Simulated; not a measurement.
# Cu4Sc4O8, PBE: a self-consistent calculation at fixed positions

Program: an electronic-structure code (development build), plane waves with its own PAW datasets. The cell matches entry 4000168 of the Crystallography Open Database, at 1.029 times its volume per atom.

## Input

Lengths are in Å, energies in eV and positions fractional. Keys for the starting density, mixing and convergence are left out.

```yaml
crystal:
  lattice:
    - [3.27789814, 0.0, 0.0]
    - [-1.63894907, 2.83874539, 0.0]
    - [0.0, 0.0, 23.08822562]
  atoms:
    - { symbol: Cu, position: [0.3333, 0.6667, 0.125] }
    - { symbol: Cu, position: [0.3333, 0.6667, 0.625] }
    - { symbol: Cu, position: [0.6666, 0.3333, 0.375] }
    - { symbol: Cu, position: [0.6666, 0.3333, 0.875] }
    - { symbol: Sc, position: [0.0, 0.0, 0.0] }
    - { symbol: Sc, position: [0.0, 0.0, 0.5] }
    - { symbol: Sc, position: [0.0, 0.0, 0.25] }
    - { symbol: Sc, position: [0.0, 0.0, 0.75] }
    - { symbol: O, position: [0.3333, 0.6667, 0.045] }
    - { symbol: O, position: [0.3333, 0.6667, 0.545] }
    - { symbol: O, position: [0.6666, 0.3333, 0.295] }
    - { symbol: O, position: [0.6666, 0.3333, 0.795] }
    - { symbol: O, position: [0.3333, 0.6667, 0.205] }
    - { symbol: O, position: [0.3333, 0.6667, 0.705] }
    - { symbol: O, position: [0.6667, 0.3334, 0.455] }
    - { symbol: O, position: [0.6667, 0.3334, 0.955] }
kpoints:
  mp_grid: { grid: [6, 6, 1], shift: [0.0, 0.0, 0.5] }
magnetization:
  spin_polarized: false
scf:
  occupations: { method: fermi_dirac, width: 0.0114 }
hamiltonian:
  pseudopotentials: { kind: paw }
  xc: pbe
basis:
  ecutwfc: 420
```

## Result

- Free energy: -39601.4471 eV per cell, -2475.0904 eV per atom (its zero depends on the PAW datasets)
- Energy extrapolated to zero smearing: -39601.4471 eV per cell
- Valence electrons: 168
- k-points at the start of the run: 20
- Spin: not polarised

Electrons near each atom are the smooth valence density's integral over a sphere (radii in Å: Cu 1.40, Sc 1.40, O 0.95). The spheres may overlap, only waves up to 11 Å⁻¹ are summed, and the values aren't ionic charges.

| Atom | Electrons |
|---|---|
| Cu 1 | 18.90 |
| Cu 2 | 18.90 |
| Cu 3 | 18.90 |
| Cu 4 | 18.90 |
| Sc 5 | 9.81 |
| Sc 6 | 9.81 |
| Sc 7 | 9.81 |
| Sc 8 | 9.81 |
| O 9 | 5.74 |
| O 10 | 5.74 |
| O 11 | 5.74 |
| O 12 | 5.74 |
| O 13 | 5.74 |
| O 14 | 5.74 |
| O 15 | 5.74 |
| O 16 | 5.74 |

Long-wave Fourier components of the smooth valence density, as its integral over the cell times exp(-iG·r), in electrons:

| h k l | d, Å | Re | Im |
|---|---|---|---|
| 0 0 4 | 5.772 | -14.5 | 0.00 |
| 0 0 8 | 2.886 | 59.4 | 0.00 |
| 0 1 0 | 2.839 | -21.8 | 0.00 |
| 1 0 0 | 2.839 | -21.8 | -0.01 |
| 1 -1 0 | 2.839 | -21.8 | -0.01 |
| 0 1 2 | 2.757 | 64.0 | 0.00 |
| 0 1 -2 | 2.757 | -64.0 | 0.00 |
| 1 0 2 | 2.757 | -64.0 | -0.02 |
| 1 0 -2 | 2.757 | 64.0 | 0.02 |
| 1 -1 2 | 2.757 | 64.0 | 0.02 |
| 1 -1 -2 | 2.757 | -64.0 | -0.02 |
| 0 1 4 | 2.547 | 41.6 | 0.00 |
| 0 1 -4 | 2.547 | 41.6 | 0.01 |
| 1 0 4 | 2.547 | 41.6 | 0.01 |

This state isn't known to be the ground state.
